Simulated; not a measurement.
# Al4O10Ge2, r2SCAN: a self-consistent calculation at fixed positions

Program: an electronic-structure code (development build), plane waves with its own PAW datasets. The cell is a known structure type with other elements put in, at an estimated volume. It was generated, and needn't be a real material.

## Input

Lengths are in Å, energies in eV and positions fractional. Keys for the starting density, mixing and convergence are left out.

```yaml
crystal:
  lattice:
    - [0.0, 4.869404, 0.0]
    - [6.944197, -2.434702, 0.0]
    - [0.0, 0.0, -4.765686]
  atoms:
    - { symbol: Al, position: [0.38585, 0.33554, 0.75] }
    - { symbol: Al, position: [0.61415, 0.66446, 0.25] }
    - { symbol: Al, position: [0.05031, 0.66446, 0.75] }
    - { symbol: Al, position: [0.94969, 0.33554, 0.25] }
    - { symbol: O, position: [0.579, 0.0, 0.471] }
    - { symbol: O, position: [0.421, 0.0, 0.971] }
    - { symbol: O, position: [0.2638, 0.1916, 0.334] }
    - { symbol: O, position: [0.7362, 0.8084, 0.834] }
    - { symbol: O, position: [0.0722, 0.8084, 0.334] }
    - { symbol: O, position: [0.9278, 0.1916, 0.834] }
    - { symbol: Ge, position: [0.6862, 0.0, 0.7874] }
    - { symbol: Ge, position: [0.3138, 0.0, 0.2874] }
    - { symbol: O, position: [0.735, 0.506, 0.525] }
    - { symbol: O, position: [0.265, 0.494, 0.025] }
    - { symbol: O, position: [0.229, 0.494, 0.525] }
    - { symbol: O, position: [0.771, 0.506, 0.025] }
kpoints:
  mp_grid: { grid: [4, 3, 4], shift: [0.0, 0.0, 0.5] }
magnetization:
  spin_polarized: false
scf:
  occupations: { method: fermi_dirac }
  lower_state_search: "off"
hamiltonian:
  pseudopotentials: { kind: paw }
  xc: r2scan
basis:
  ecutwfc: 500
```

## Result

- Free energy: -16450.4031 eV per cell, -1028.1502 eV per atom (its zero depends on the PAW datasets)
- Energy extrapolated to zero smearing: -16450.3852 eV per cell
- Valence electrons: 100
- k-points at the start of the run: 14
- Spin: not polarised

Electrons near each atom are the smooth valence density's integral over a sphere (radii in Å: Al 1.40, O 0.95, Ge 1.40). The spheres may overlap, only waves up to 11 Å⁻¹ are summed, and the values aren't ionic charges.

| Atom | Electrons |
|---|---|
| Al 1 | 2.41 |
| Al 2 | 2.41 |
| Al 3 | 2.41 |
| Al 4 | 2.41 |
| O 5 | 6.25 |
| O 6 | 6.25 |
| O 7 | 6.03 |
| O 8 | 6.03 |
| O 9 | 6.03 |
| O 10 | 6.03 |
| Ge 11 | 18.47 |
| Ge 12 | 18.47 |
| O 13 | 5.81 |
| O 14 | 5.81 |
| O 15 | 5.81 |
| O 16 | 5.81 |

Long-wave Fourier components of the smooth valence density, as its integral over the cell times exp(-iG·r), in electrons:

| h k l | d, Å | Re | Im |
|---|---|---|---|
| 0 1 0 | 6.944 | 17.3 | 0.00 |
| 1 0 0 | 4.595 | -8.49 | 0.00 |
| 1 -1 0 | 4.595 | -8.49 | 0.00 |
| 0 2 0 | 3.472 | 34.7 | 0.00 |
| 1 1 0 | 3.355 | -20.2 | 0.00 |
| 1 -2 0 | 3.355 | -20.2 | 0.00 |
| 1 0 1 | 3.308 | -28.2 | 6.82 |
| 1 0 -1 | 3.308 | 28.2 | 6.82 |
| 1 -1 1 | 3.308 | -28.2 | 6.82 |
| 1 -1 -1 | 3.308 | 28.2 | 6.82 |
| 1 1 1 | 2.743 | -13.3 | -1.85 |
| 1 1 -1 | 2.743 | 13.3 | -1.85 |
| 1 -2 1 | 2.743 | -13.3 | -1.85 |
| 1 -2 -1 | 2.743 | 13.3 | -1.85 |

This state isn't known to be the ground state.
